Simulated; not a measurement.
# Pd, a composed functional: a self-consistent calculation at fixed positions

Program: an electronic-structure code (development build), plane waves with its own PAW datasets. The system is an isolated atom, molecule or cluster in a periodic box.

## Input

Lengths are in Å, energies in eV and positions fractional. Keys for the starting density, mixing and convergence are left out.

```yaml
crystal:
  lattice:
    - [10.824991, 0.0, 0.0]
    - [0.0, 8.262525, 0.0]
    - [0.0, 0.0, 9.310679]
  atoms:
    - { symbol: Pd, position: [0.165806, 0.418541, 0.159902] }
kpoints:
  mp_grid: { grid: [1, 1, 1], shift: [0.0, 0.0, 0.0] }
magnetization:
  spin_polarized: false
scf:
  occupations: { method: gaussian, width: 0.0113 }
  lower_state_search: "off"
hamiltonian:
  pseudopotentials: { kind: paw }
  xc: { exchange: r2scan, correlation: pbesol }
basis:
  ecutwfc: 500
```

## Result

- Free energy: -6989.8463 eV per cell, -6989.8463 eV per atom (its zero depends on the PAW datasets)
- Energy extrapolated to zero smearing: -6989.8463 eV per cell
- Valence electrons: 18
- k-points at the start of the run: 1
- Spin: not polarised

Electrons near each atom are the smooth valence density's integral over a sphere (radii in Å: Pd 1.40). The spheres may overlap, only waves up to 11 Å⁻¹ are summed, and the values aren't ionic charges.

| Atom | Electrons |
|---|---|
| Pd 1 | 17.07 |

Long-wave Fourier components of the smooth valence density, as its integral over the cell times exp(-iG·r), in electrons:

| h k l | d, Å | Re | Im |
|---|---|---|---|
| 1 0 0 | 10.825 | 8.77 | -15.0 |
| 0 0 1 | 9.311 | 9.21 | -14.5 |
| 0 1 0 | 8.262 | -14.8 | -8.30 |
| 1 0 1 | 7.059 | -7.60 | -14.7 |
| 1 0 -1 | 7.059 | 16.6 | -0.61 |
| 1 1 0 | 6.568 | -14.1 | 8.28 |
| 1 -1 0 | 6.568 | -0.28 | 16.4 |
| 0 1 1 | 6.180 | -14.3 | 7.66 |
| 0 1 -1 | 6.180 | -0.88 | -16.2 |
| 2 0 0 | 5.412 | -7.70 | -13.7 |
| 1 1 1 | 5.367 | -0.57 | 15.7 |
| 1 1 -1 | 5.367 | -13.9 | -7.16 |
| 1 -1 1 | 5.367 | 13.1 | 8.63 |
| 1 -1 -1 | 5.367 | -13.4 | 8.17 |

This state isn't known to be the ground state.
